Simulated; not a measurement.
# Fe4Cl6, a composed functional: a self-consistent calculation at fixed positions

Program: an electronic-structure code (development build), plane waves with its own PAW datasets. The cell is a known structure type with other elements put in, then strained and with its atoms displaced. It was generated, and needn't be a real material.

## Input

Lengths are in Å, energies in eV and positions fractional. Keys for the starting density, mixing and convergence are left out.

```yaml
crystal:
  lattice:
    - [6.388788, -0.006635, 0.007715]
    - [-3.20014, 5.512613, -0.003912]
    - [0.006074, -5.0e-05, 4.9834]
  atoms:
    - { symbol: Fe, position: [0.328507, 0.667933, 0.24212] }
    - { symbol: Fe, position: [0.655542, 0.349299, 0.72924] }
    - { symbol: Fe, position: [0.993455, 0.995041, 0.98313] }
    - { symbol: Fe, position: [0.01974, 0.006201, 0.486885] }
    - { symbol: Cl, position: [0.15867, 0.329321, 0.743727] }
    - { symbol: Cl, position: [0.676196, 0.837723, 0.74752] }
    - { symbol: Cl, position: [0.161088, 0.819422, 0.731935] }
    - { symbol: Cl, position: [0.826281, 0.660834, 0.228108] }
    - { symbol: Cl, position: [0.349942, 0.16744, 0.240577] }
    - { symbol: Cl, position: [0.834819, 0.174133, 0.234729] }
kpoints:
  mp_grid: { grid: [3, 3, 4], shift: [0.5, 0.5, 0.5] }
magnetization:
  spin_polarized: false
scf:
  occupations: { method: gaussian, width: 0.1023 }
  lower_state_search: "off"
hamiltonian:
  pseudopotentials: { kind: paw }
  xc: { exchange: r2scan, correlation: pbesol }
basis:
  ecutwfc: 500
```

## Result

- Free energy: -24473.9110 eV per cell, -2447.3911 eV per atom (its zero depends on the PAW datasets)
- Energy extrapolated to zero smearing: -24473.8540 eV per cell
- Valence electrons: 106
- k-points at the start of the run: 18
- Spin: not polarised

Electrons near each atom are the smooth valence density's integral over a sphere (radii in Å: Fe 1.40, Cl 1.28). The spheres may overlap, only waves up to 11 Å⁻¹ are summed, and the values aren't ionic charges.

| Atom | Electrons |
|---|---|
| Fe 1 | 14.73 |
| Fe 2 | 14.74 |
| Fe 3 | 16.55 |
| Fe 4 | 16.41 |
| Cl 5 | 6.44 |
| Cl 6 | 6.44 |
| Cl 7 | 6.40 |
| Cl 8 | 6.40 |
| Cl 9 | 6.38 |
| Cl 10 | 6.36 |

Long-wave Fourier components of the smooth valence density, as its integral over the cell times exp(-iG·r), in electrons:

| h k l | d, Å | Re | Im |
|---|---|---|---|
| 1 -1 0 | 5.532 | 20.9 | -2.58 |
| 1 0 0 | 5.522 | 19.6 | -1.07 |
| 0 1 0 | 5.509 | 18.3 | 0.54 |
| 0 0 1 | 4.983 | -0.47 | 0.27 |
| 1 -1 1 | 3.707 | 14.7 | 6.15 |
| 1 0 1 | 3.703 | -13.2 | 1.78 |
| 1 -1 -1 | 3.699 | -13.5 | 0.01 |
| 0 1 -1 | 3.696 | -12.5 | 2.93 |
| 1 0 -1 | 3.696 | 14.6 | 1.03 |
| 0 1 1 | 3.696 | 13.4 | 1.69 |
| 2 -1 0 | 3.194 | 39.0 | 3.35 |
| 1 -2 0 | 3.187 | 39.1 | 2.87 |
| 1 1 0 | 3.181 | 39.2 | -0.77 |
| 2 -2 0 | 2.766 | -0.46 | -4.00 |

This state isn't known to be the ground state.
